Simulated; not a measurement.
# B4Au2, r2SCAN: a self-consistent calculation at fixed positions

Program: an electronic-structure code (development build), plane waves with its own PAW datasets. The cell is strained, with displaced atoms. It was generated, and needn't be a real material.

## Input

Lengths are in Å, energies in eV and positions fractional. Keys for the starting density, mixing and convergence are left out.

```yaml
crystal:
  lattice:
    - [3.217463, 0.136095, -3.55189]
    - [-1.50629, 2.67045, -0.013756]
    - [3.097039, 0.030957, 3.444467]
  atoms:
    - { symbol: B, position: [0.426355, 0.666466, 0.918362] }
    - { symbol: B, position: [0.915252, 0.678894, 0.419791] }
    - { symbol: B, position: [0.078397, 0.331926, 0.58104] }
    - { symbol: B, position: [0.577998, 0.339834, 0.091575] }
    - { symbol: Au, position: [0.0051, 0.002073, 0.994774] }
    - { symbol: Au, position: [0.497638, 0.988711, 0.493102] }
kpoints:
  mp_grid: { grid: [4, 7, 4], shift: [0.0, 0.5, 0.0] }
magnetization:
  spin_polarized: false
scf:
  occupations: { method: fermi_dirac }
  lower_state_search: "off"
hamiltonian:
  pseudopotentials: { kind: paw }
  xc: r2scan
basis:
  ecutwfc: 500
```

## Result

- Free energy: -26947.7673 eV per cell, -4491.2946 eV per atom (its zero depends on the PAW datasets)
- Energy extrapolated to zero smearing: -26947.7222 eV per cell
- Valence electrons: 50
- k-points at the start of the run: 58
- Spin: not polarised

Electrons near each atom are the smooth valence density's integral over a sphere (radii in Å: B 1.15, Au 1.40). The spheres may overlap, only waves up to 11 Å⁻¹ are summed, and the values aren't ionic charges.

| Atom | Electrons |
|---|---|
| B 1 | 3.10 |
| B 2 | 3.13 |
| B 3 | 3.10 |
| B 4 | 3.14 |
| Au 5 | 18.02 |
| Au 6 | 18.04 |

Long-wave Fourier components of the smooth valence density, as its integral over the cell times exp(-iG·r), in electrons:

| h k l | d, Å | Re | Im |
|---|---|---|---|
| 1 0 0 | 4.457 | -0.07 | -0.57 |
| 0 0 1 | 4.270 | -0.07 | -0.26 |
| 1 0 -1 | 3.496 | 19.4 | -1.36 |
| 0 1 -1 | 2.816 | -0.10 | -0.82 |
| 1 -1 0 | 2.799 | 0.27 | 0.41 |
| 1 0 1 | 2.789 | 19.3 | 0.69 |
| 0 1 0 | 2.708 | 19.0 | 0.68 |
| 1 -1 1 | 2.665 | 18.8 | -0.03 |
| 2 0 0 | 2.228 | 18.4 | -0.28 |
| 2 0 -1 | 2.185 | 0.03 | -0.75 |
| 1 1 -1 | 2.171 | 17.4 | -0.29 |
| 0 0 2 | 2.135 | 17.1 | 1.18 |
| 2 -1 0 | 2.134 | 16.9 | -0.69 |
| 1 0 -2 | 2.117 | 0.06 | -0.23 |

This state isn't known to be the ground state.
